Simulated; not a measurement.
# WSr2O6Co, RPBE: a self-consistent calculation at fixed positions

Program: an electronic-structure code (development build), plane waves with its own PAW datasets. The cell is a slab in vacuum. It was generated, and needn't be a real material.

## Input

Lengths are in Å, energies in eV and positions fractional. Keys for the starting density, mixing and convergence are left out.

```yaml
crystal:
  lattice:
    - [9.407472, 0.0, 0.0]
    - [-1.57588, -5.225114, 0.0]
    - [0.0, 0.0, 10.036963]
  atoms:
    - { symbol: W, position: [0.608695, 0.236383, 0.200775] }
    - { symbol: Sr, position: [0.969635, 0.423021, 0.143473] }
    - { symbol: Sr, position: [0.69572, 0.787397, 0.028528] }
    - { symbol: O, position: [0.693391, 0.284456, 0.024453] }
    - { symbol: O, position: [0.190361, 0.787156, 0.027766] }
    - { symbol: O, position: [0.972572, 0.926323, 0.150322] }
    - { symbol: O, position: [0.467436, 0.425625, 0.142913] }
    - { symbol: O, position: [0.197582, 0.290663, 0.019388] }
    - { symbol: O, position: [0.472861, 0.928382, 0.145187] }
    - { symbol: Co, position: [0.334781, 0.602824, 0.089647] }
kpoints:
  mp_grid: { grid: [2, 4, 1], shift: [0.5, 0.5, 0.0] }
magnetization:
  spin_polarized: false
scf:
  occupations: { method: fermi_dirac }
  lower_state_search: "off"
hamiltonian:
  pseudopotentials: { kind: paw }
  xc: rpbe
basis:
  ecutwfc: 420
```

## Result

- Free energy: -26038.4095 eV per cell, -2603.8409 eV per atom (its zero depends on the PAW datasets)
- Energy extrapolated to zero smearing: -26038.1921 eV per cell
- Valence electrons: 87
- k-points at the start of the run: 4
- Spin: not polarised

Electrons near each atom are the smooth valence density's integral over a sphere (radii in Å: W 1.40, Sr 1.40, O 0.95, Co 1.39). The spheres may overlap, only waves up to 11 Å⁻¹ are summed, and the values aren't ionic charges.

| Atom | Electrons |
|---|---|
| W 1 | 12.65 |
| Sr 2 | 7.97 |
| Sr 3 | 7.98 |
| O 4 | 5.62 |
| O 5 | 5.33 |
| O 6 | 5.37 |
| O 7 | 5.61 |
| O 8 | 5.33 |
| O 9 | 5.65 |
| Co 10 | 16.92 |

Long-wave Fourier components of the smooth valence density, as its integral over the cell times exp(-iG·r), in electrons:

| h k l | d, Å | Re | Im |
|---|---|---|---|
| 0 0 1 | 10.037 | 60.7 | -46.6 |
| 1 0 0 | 9.007 | -15.9 | -3.03 |
| 1 0 1 | 6.704 | -7.78 | 4.04 |
| 1 0 -1 | 6.704 | -10.0 | -18.2 |
| 0 1 0 | 5.225 | -11.8 | -1.10 |
| 1 -1 0 | 5.221 | -9.15 | 8.41 |
| 0 0 2 | 5.019 | 14.2 | -50.0 |
| 0 1 1 | 4.635 | -14.8 | 10.6 |
| 0 1 -1 | 4.635 | -5.50 | -0.91 |
| 1 -1 1 | 4.632 | -2.07 | 19.0 |
| 1 -1 -1 | 4.632 | -4.55 | 2.73 |
| 2 0 0 | 4.503 | -1.36 | -3.37 |
| 1 0 2 | 4.384 | -4.44 | 0.62 |
| 1 0 -2 | 4.384 | 8.40 | -19.5 |

This state isn't known to be the ground state.
